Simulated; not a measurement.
# SnH4, a composed functional: a self-consistent calculation at fixed positions

Program: an electronic-structure code (development build), plane waves with its own PAW datasets. The system is an isolated atom, molecule or cluster in a periodic box.

## Input

Lengths are in Å, energies in eV and positions fractional. Keys for the starting density, mixing and convergence are left out.

```yaml
crystal:
  lattice:
    - [13.083475, 0.0, 0.0]
    - [0.0, 12.5547, 0.0]
    - [0.0, 0.0, 12.866173]
  atoms:
    - { symbol: Sn, position: [0.509530185, 0.518957817, 0.523820366] }
    - { symbol: H, position: [0.390747122, 0.581495037, 0.553206949] }
    - { symbol: H, position: [0.609252878, 0.592795516, 0.549774586] }
    - { symbol: H, position: [0.510235337, 0.47564575, 0.397346607] }
    - { symbol: H, position: [0.517186482, 0.407204484, 0.602653393] }
kpoints:
  mp_grid: { grid: [1, 1, 1], shift: [0.0, 0.0, 0.0] }
magnetization:
  spin_polarized: false
scf:
  occupations: { method: fermi_dirac }
  lower_state_search: "off"
hamiltonian:
  pseudopotentials: { kind: paw }
  xc: { exchange: b88, correlation: pbe }
basis:
  ecutwfc: 420
```

## Result

- Free energy: -6106.7510 eV per cell, -1221.3502 eV per atom (its zero depends on the PAW datasets)
- Energy extrapolated to zero smearing: -6106.7510 eV per cell
- Valence electrons: 18
- k-points at the start of the run: 1
- Spin: not polarised

Electrons near each atom are the smooth valence density's integral over a sphere (radii in Å: Sn 1.40, H 0.66). The spheres may overlap, only waves up to 11 Å⁻¹ are summed, and the values aren't ionic charges.

| Atom | Electrons |
|---|---|
| Sn 1 | 12.60 |
| H 2 | 0.63 |
| H 3 | 0.69 |
| H 4 | 0.66 |
| H 5 | 0.65 |

Long-wave Fourier components of the smooth valence density, as its integral over the cell times exp(-iG·r), in electrons:

| h k l | d, Å | Re | Im |
|---|---|---|---|
| 1 0 0 | 13.084 | -16.9 | 0.96 |
| 0 0 1 | 12.866 | -16.7 | 2.65 |
| 0 1 0 | 12.555 | -16.8 | 1.91 |
| 1 0 1 | 9.174 | 15.6 | -3.30 |
| 1 0 -1 | 9.174 | 15.9 | 1.52 |
| 1 1 0 | 9.059 | 15.8 | -2.49 |
| 1 -1 0 | 9.059 | 15.9 | 0.73 |
| 0 1 1 | 8.986 | 15.4 | -4.28 |
| 0 1 -1 | 8.986 | 16.0 | 0.43 |
| 1 1 1 | 7.407 | -14.4 | 4.63 |
| 1 1 -1 | 7.407 | -15.1 | 0.29 |
| 1 -1 1 | 7.407 | -15.0 | 1.32 |
| 1 -1 -1 | 7.407 | -14.8 | -2.96 |
| 2 0 0 | 6.542 | 14.3 | -1.76 |

This state isn't known to be the ground state.
